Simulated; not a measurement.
# Sn6Sm8, r2SCAN: a self-consistent calculation at fixed positions

Program: an electronic-structure code (development build), plane waves with its own PAW datasets. The cell is disordered. It was generated, and needn't be a real material.

## Input

Lengths are in Å, energies in eV and positions fractional. Keys for the starting density, mixing and convergence are left out.

```yaml
crystal:
  lattice:
    - [5.926245, -0.614547, 0.929397]
    - [0.012334, 8.086593, -0.142249]
    - [-0.031771, 0.638901, 8.134078]
  atoms:
    - { symbol: Sn, position: [0.360698, 0.675166, 0.037584] }
    - { symbol: Sn, position: [0.139146, 0.020515, 0.580565] }
    - { symbol: Sn, position: [0.852656, 0.065678, 0.957076] }
    - { symbol: Sn, position: [0.722386, 0.087394, 0.562517] }
    - { symbol: Sn, position: [0.520234, 0.033269, 0.29952] }
    - { symbol: Sn, position: [0.998645, 0.367168, 0.818063] }
    - { symbol: Sm, position: [0.922028, 0.440799, 0.470824] }
    - { symbol: Sm, position: [0.154232, 0.224537, 0.17685] }
    - { symbol: Sm, position: [0.386796, 0.01771, 0.871619] }
    - { symbol: Sm, position: [0.495426, 0.454455, 0.770114] }
    - { symbol: Sm, position: [0.052648, 0.823062, 0.293501] }
    - { symbol: Sm, position: [0.938017, 0.721791, 0.874915] }
    - { symbol: Sm, position: [0.684592, 0.388466, 0.1301] }
    - { symbol: Sm, position: [0.513143, 0.667578, 0.388024] }
kpoints:
  mp_grid: { grid: [3, 3, 3], shift: [0.0, 0.5, 0.0] }
magnetization:
  spin_polarized: false
scf:
  occupations: { method: gaussian, width: 0.1434 }
  lower_state_search: standard
hamiltonian:
  pseudopotentials: { kind: paw }
  xc: r2scan
basis:
  ecutwfc: 500
```

## Result

- Free energy: -102257.4258 eV per cell, -7304.1018 eV per atom (its zero depends on the PAW datasets)
- Energy extrapolated to zero smearing: -102257.2816 eV per cell
- Valence electrons: 212
- k-points at the start of the run: 14
- Spin: not polarised

Electrons near each atom are the smooth valence density's integral over a sphere (radii in Å: Sn 1.40, Sm 1.40). The spheres may overlap, only waves up to 11 Å⁻¹ are summed, and the values aren't ionic charges.

| Atom | Electrons |
|---|---|
| Sn 1 | 12.48 |
| Sn 2 | 12.42 |
| Sn 3 | 12.54 |
| Sn 4 | 12.48 |
| Sn 5 | 12.48 |
| Sn 6 | 12.59 |
| Sm 7 | 13.87 |
| Sm 8 | 13.86 |
| Sm 9 | 13.86 |
| Sm 10 | 13.83 |
| Sm 11 | 13.86 |
| Sm 12 | 13.79 |
| Sm 13 | 13.90 |
| Sm 14 | 13.83 |

Long-wave Fourier components of the smooth valence density, as its integral over the cell times exp(-iG·r), in electrons:

| h k l | d, Å | Re | Im |
|---|---|---|---|
| 0 0 1 | 8.053 | 12.4 | -3.34 |
| 0 1 0 | 8.021 | 8.58 | -8.98 |
| 1 0 0 | 5.931 | 7.41 | 4.80 |
| 0 1 1 | 5.914 | 2.23 | -4.21 |
| 0 1 -1 | 5.477 | -13.9 | 1.80 |
| 1 0 1 | 5.157 | -5.16 | 0.94 |
| 1 -1 0 | 5.050 | -9.96 | -5.09 |
| 1 1 0 | 4.530 | 15.1 | -18.5 |
| 1 0 -1 | 4.468 | 1.61 | -15.1 |
| 1 -1 1 | 4.438 | 4.48 | 2.38 |
| 1 1 1 | 4.244 | -2.06 | 4.39 |
| 1 -1 -1 | 4.134 | 3.82 | -3.12 |
| 0 0 2 | 4.027 | -0.31 | 23.8 |
| 0 2 0 | 4.011 | 20.4 | -7.37 |

This state isn't known to be the ground state.
